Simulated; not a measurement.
# Cu2P2, PBE +U: a self-consistent calculation at fixed positions

Program: an electronic-structure code (development build), plane waves with its own PAW datasets. The cell is a known structure type with other elements put in, at an estimated volume. It was generated, and needn't be a real material.

## Input

Lengths are in Å, energies in eV and positions fractional. Keys for the starting density, mixing and convergence are left out.

```yaml
crystal:
  lattice:
    - [2.71942476, 2.71942476, 0.0]
    - [-2.71942476, 2.71942476, 0.0]
    - [0.0, 0.0, 5.43884952]
  atoms:
    - { symbol: Cu, position: [0.0, 0.0, 0.0], spin: 1.0 }
    - { symbol: Cu, position: [0.5, 0.5, 0.5], spin: 1.0 }
    - { symbol: P, position: [0.5, 0.0, 0.25] }
    - { symbol: P, position: [0.0, 0.5, 0.75] }
kpoints:
  mp_grid: { grid: [5, 5, 4], shift: [0.0, 0.0, 0.0] }
magnetization:
  spin_polarized: true
scf:
  occupations: { method: fermi_dirac, width: 0.081 }
hamiltonian:
  pseudopotentials: { kind: paw }
  xc: pbe
  hubbard:
    sites: [{ species: Cu, l: d, u_eff: 4.4 }]
    projectors: all-electron-ortho-atomic
basis:
  ecutwfc: 420
```

## Result

- Free energy: -14758.9119 eV per cell, -3689.7280 eV per atom (its zero depends on the PAW datasets)
- Energy extrapolated to zero smearing: -14758.8850 eV per cell
- Valence electrons: 48
- k-points at the start of the run: 18
- Spin: collinear, with every site's spin moment under 0.01 μB

Electrons near each atom are the smooth valence density's integral over a sphere (radii in Å: Cu 1.40, P 1.39). The spheres may overlap, only waves up to 11 Å⁻¹ are summed, and the values aren't ionic charges.

| Atom | Electrons |
|---|---|
| Cu 1 | 18.64 |
| Cu 2 | 18.64 |
| P 3 | 4.29 |
| P 4 | 4.29 |

Long-wave Fourier components of the smooth valence density, as its integral over the cell times exp(-iG·r), in electrons:

| h k l | d, Å | Re | Im |
|---|---|---|---|
| 1 0 1 | 3.140 | 29.6 | 3.69 |
| 1 0 -1 | 3.140 | 29.6 | -3.69 |
| 0 1 1 | 3.140 | 29.6 | -3.69 |
| 0 1 -1 | 3.140 | 29.6 | 3.69 |
| 1 -1 0 | 2.719 | 25.1 | 0.00 |
| 0 0 2 | 2.719 | 25.1 | 0.00 |
| 1 1 0 | 2.719 | 25.1 | 0.00 |
| 1 -1 2 | 1.923 | 22.5 | 0.00 |
| 1 -1 -2 | 1.923 | 22.5 | 0.00 |
| 2 0 0 | 1.923 | 22.5 | 0.00 |
| 0 2 0 | 1.923 | 22.5 | 0.00 |
| 1 1 2 | 1.923 | 22.5 | 0.00 |
| 1 1 -2 | 1.923 | 22.5 | 0.00 |
| 0 1 3 | 1.640 | 18.9 | -0.20 |

This state isn't known to be the ground state.
